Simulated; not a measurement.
# Pr2P2Si2, r2SCAN: a self-consistent calculation at fixed positions

Program: an electronic-structure code (development build), plane waves with its own PAW datasets. The cell is a known structure type with other elements put in, then strained and with its atoms displaced. It was generated, and needn't be a real material.

## Input

Lengths are in Å, energies in eV and positions fractional. Keys for the starting density, mixing and convergence are left out.

```yaml
crystal:
  lattice:
    - [0.079898, 4.312459, 0.040441]
    - [4.33836, 0.079898, -0.0094]
    - [2.225307, 2.126576, -7.490657]
  atoms:
    - { symbol: Pr, position: [0.558125, 0.612217, 0.843108] }
    - { symbol: Pr, position: [0.31333, 0.83933, 0.343444] }
    - { symbol: P, position: [0.212944, 0.176172, 0.651208] }
    - { symbol: P, position: [0.908053, 0.425008, 0.164071] }
    - { symbol: Si, position: [0.035754, 0.976545, 0.997998] }
    - { symbol: Si, position: [0.747349, 0.296273, 0.494646] }
kpoints:
  mp_grid: { grid: [4, 4, 3], shift: [0.0, 0.0, 0.5] }
magnetization:
  spin_polarized: false
scf:
  occupations: { method: fermi_dirac, width: 0.0282 }
  lower_state_search: standard
hamiltonian:
  pseudopotentials: { kind: paw }
  xc: r2scan
basis:
  ecutwfc: 500
```

## Result

- Free energy: -16694.8007 eV per cell, -2782.4668 eV per atom (its zero depends on the PAW datasets)
- Energy extrapolated to zero smearing: -16694.7606 eV per cell
- Valence electrons: 44
- k-points at the start of the run: 26
- Spin: not polarised

Electrons near each atom are the smooth valence density's integral over a sphere (radii in Å: Pr 1.40, P 1.39, Si 1.40). The spheres may overlap, only waves up to 11 Å⁻¹ are summed, and the values aren't ionic charges.

| Atom | Electrons |
|---|---|
| Pr 1 | 10.34 |
| Pr 2 | 10.34 |
| P 3 | 4.52 |
| P 4 | 4.50 |
| Si 5 | 3.26 |
| Si 6 | 3.32 |

Long-wave Fourier components of the smooth valence density, as its integral over the cell times exp(-iG·r), in electrons:

| h k l | d, Å | Re | Im |
|---|---|---|---|
| 0 0 1 | 7.505 | -0.30 | -0.24 |
| 0 1 1 | 4.171 | -2.93 | -2.97 |
| 1 0 0 | 4.163 | -5.49 | -4.21 |
| 0 1 0 | 4.160 | -1.63 | 6.37 |
| 1 0 1 | 4.122 | -4.19 | 0.38 |
| 0 0 2 | 3.753 | -4.06 | 8.84 |
| 1 0 -1 | 3.296 | 3.95 | 8.59 |
| 0 1 2 | 3.285 | -9.07 | -4.07 |
| 0 1 -1 | 3.269 | -5.87 | 5.62 |
| 1 0 2 | 3.236 | 5.59 | -6.89 |
| 1 1 1 | 3.115 | -0.02 | -0.95 |
| 1 -1 0 | 3.002 | -0.33 | -0.38 |
| 1 1 0 | 2.887 | 5.28 | -11.7 |
| 1 1 2 | 2.867 | 6.34 | 11.1 |

This state isn't known to be the ground state.
